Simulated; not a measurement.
# MoF3, a composed functional: a self-consistent calculation at fixed positions

Program: an electronic-structure code (development build), plane waves with its own PAW datasets. The cell is a crystal's, with a point defect. It was generated, and needn't be a real material.

## Input

Lengths are in Å, energies in eV and positions fractional. Keys for the starting density, mixing and convergence are left out.

```yaml
crystal:
  lattice:
    - [3.870069, 0.023888, 0.004862]
    - [0.023888, 3.874578, 0.015714]
    - [0.004862, 0.015714, 3.890838]
  atoms:
    - { symbol: Mo, position: [0.478255, 0.989971, 0.948693] }
    - { symbol: F, position: [0.006315, 0.483752, 0.007407] }
    - { symbol: F, position: [0.994929, 0.037121, 0.495567] }
    - { symbol: F, position: [0.961223, 0.01924, 0.007945] }
kpoints:
  mp_grid: { grid: [5, 5, 5], shift: [0.0, 0.0, 0.5] }
magnetization:
  spin_polarized: false
scf:
  occupations: { method: fermi_dirac }
  lower_state_search: "off"
hamiltonian:
  pseudopotentials: { kind: paw }
  xc: { exchange: { slater: 0.61, b88: 0.39 }, correlation: pbe }
basis:
  ecutwfc: 420
```

## Result

- Free energy: -7238.1210 eV per cell, -1809.5302 eV per atom (its zero depends on the PAW datasets)
- Energy extrapolated to zero smearing: -7238.0088 eV per cell
- Valence electrons: 35
- k-points at the start of the run: 63
- Spin: not polarised

Electrons near each atom are the smooth valence density's integral over a sphere (radii in Å: Mo 1.40, F 0.96). The spheres may overlap, only waves up to 11 Å⁻¹ are summed, and the values aren't ionic charges.

| Atom | Electrons |
|---|---|
| Mo 1 | 12.26 |
| F 2 | 6.59 |
| F 3 | 6.59 |
| F 4 | 6.80 |

Long-wave Fourier components of the smooth valence density, as the integral over the cell of the density times exp(-iG·r), in electrons:

| h k l | d, Å | Re | Im |
|---|---|---|---|
| 0 0 1 | 3.891 | 14.6 | 2.21 |
| 0 1 0 | 3.874 | 14.9 | -2.12 |
| 1 0 0 | 3.870 | 8.73 | 0.11 |
| 0 1 1 | 2.756 | 1.23 | 2.54 |
| 1 1 0 | 2.755 | -1.91 | -2.04 |
| 1 0 1 | 2.747 | -1.33 | -2.82 |
| 1 0 -1 | 2.740 | -1.99 | 2.77 |
| 0 1 -1 | 2.734 | 1.64 | -1.55 |
| 1 -1 0 | 2.721 | -2.28 | 3.37 |
| 1 1 1 | 2.256 | -9.10 | -1.62 |
| 1 1 -1 | 2.240 | -9.65 | 1.98 |
| 1 -1 -1 | 2.234 | -9.77 | 2.49 |
| 1 -1 1 | 2.226 | -9.26 | -1.11 |
| 0 0 2 | 1.945 | 14.7 | 1.96 |

This state isn't known to be the ground state.
